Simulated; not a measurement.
# Se4HgIn2, PBE with spin-orbit coupling: a self-consistent calculation at fixed positions

Program: an electronic-structure code (development build), plane waves with its own PAW datasets. The cell is strained, with displaced atoms. It was generated, and needn't be a real material.

## Input

Lengths are in Å, energies in eV and positions fractional. Keys for the starting density, mixing and convergence are left out.

```yaml
crystal:
  lattice:
    - [0.062318, 5.716976, -0.026]
    - [5.739389, 0.062318, 0.078291]
    - [2.820715, 2.916261, -5.841897]
  atoms:
    - { symbol: Se, position: [0.45535, 0.413627, 0.700946] }
    - { symbol: Se, position: [0.573333, 0.11411, 0.245745] }
    - { symbol: Se, position: [0.928979, 0.868045, 0.705788] }
    - { symbol: Se, position: [0.112886, 0.608716, 0.275849] }
    - { symbol: Hg, position: [0.940687, 0.984003, 0.035045] }
    - { symbol: In, position: [0.811543, 0.240849, 0.478416] }
    - { symbol: In, position: [0.489909, 0.511286, 0.000414] }
kpoints:
  mp_grid: { grid: [4, 4, 3], shift: [0.5, 0.0, 0.5] }
magnetization:
  noncollinear: true
  spin_orbit: true
scf:
  occupations: { method: fermi_dirac, width: 0.0597 }
hamiltonian:
  pseudopotentials: { kind: paw_fr }
  xc: pbe
basis:
  ecutwfc: 420
```

## Result

- Free energy: -46931.6197 eV per cell, -6704.5171 eV per atom (its zero depends on the PAW datasets)
- Energy extrapolated to zero smearing: -46931.6197 eV per cell
- Valence electrons: 110
- k-points at the start of the run: 24
- Spin: spinor wavefunctions, with every site's spin moment under 0.01 μB

Electrons near each atom are the smooth valence density's integral over a sphere (radii in Å: Se 1.40, Hg 1.40, In 1.40). The spheres may overlap, only waves up to 11 Å⁻¹ are summed, and the values aren't ionic charges.

| Atom | Electrons |
|---|---|
| Se 1 | 15.09 |
| Se 2 | 15.22 |
| Se 3 | 15.08 |
| Se 4 | 15.27 |
| Hg 5 | 18.69 |
| In 6 | 11.77 |
| In 7 | 11.65 |

Long-wave Fourier components of the smooth valence density, as the integral over the cell of the density times exp(-iG·r), in electrons:

| h k l | d, Å | Re | Im |
|---|---|---|---|
| 0 0 1 | 5.866 | 6.84 | -6.17 |
| 0 1 0 | 5.210 | 4.03 | -5.30 |
| 1 0 1 | 5.158 | -2.64 | -5.64 |
| 1 0 0 | 5.119 | 6.33 | 14.3 |
| 0 1 1 | 5.099 | 3.89 | 4.43 |
| 1 1 1 | 4.094 | 14.9 | 16.6 |
| 1 -1 0 | 4.005 | 14.4 | -1.66 |
| 1 1 0 | 3.378 | 33.0 | 45.7 |
| 1 -1 1 | 3.348 | 29.1 | 45.2 |
| 1 1 2 | 3.337 | 34.7 | -44.9 |
| 0 1 -1 | 3.273 | 10.6 | 12.5 |
| 1 -1 -1 | 3.269 | 17.4 | -38.5 |
| 1 0 2 | 3.242 | 11.7 | 11.1 |
| 1 0 -1 | 3.213 | 1.83 | -0.10 |

This state isn't known to be the ground state.
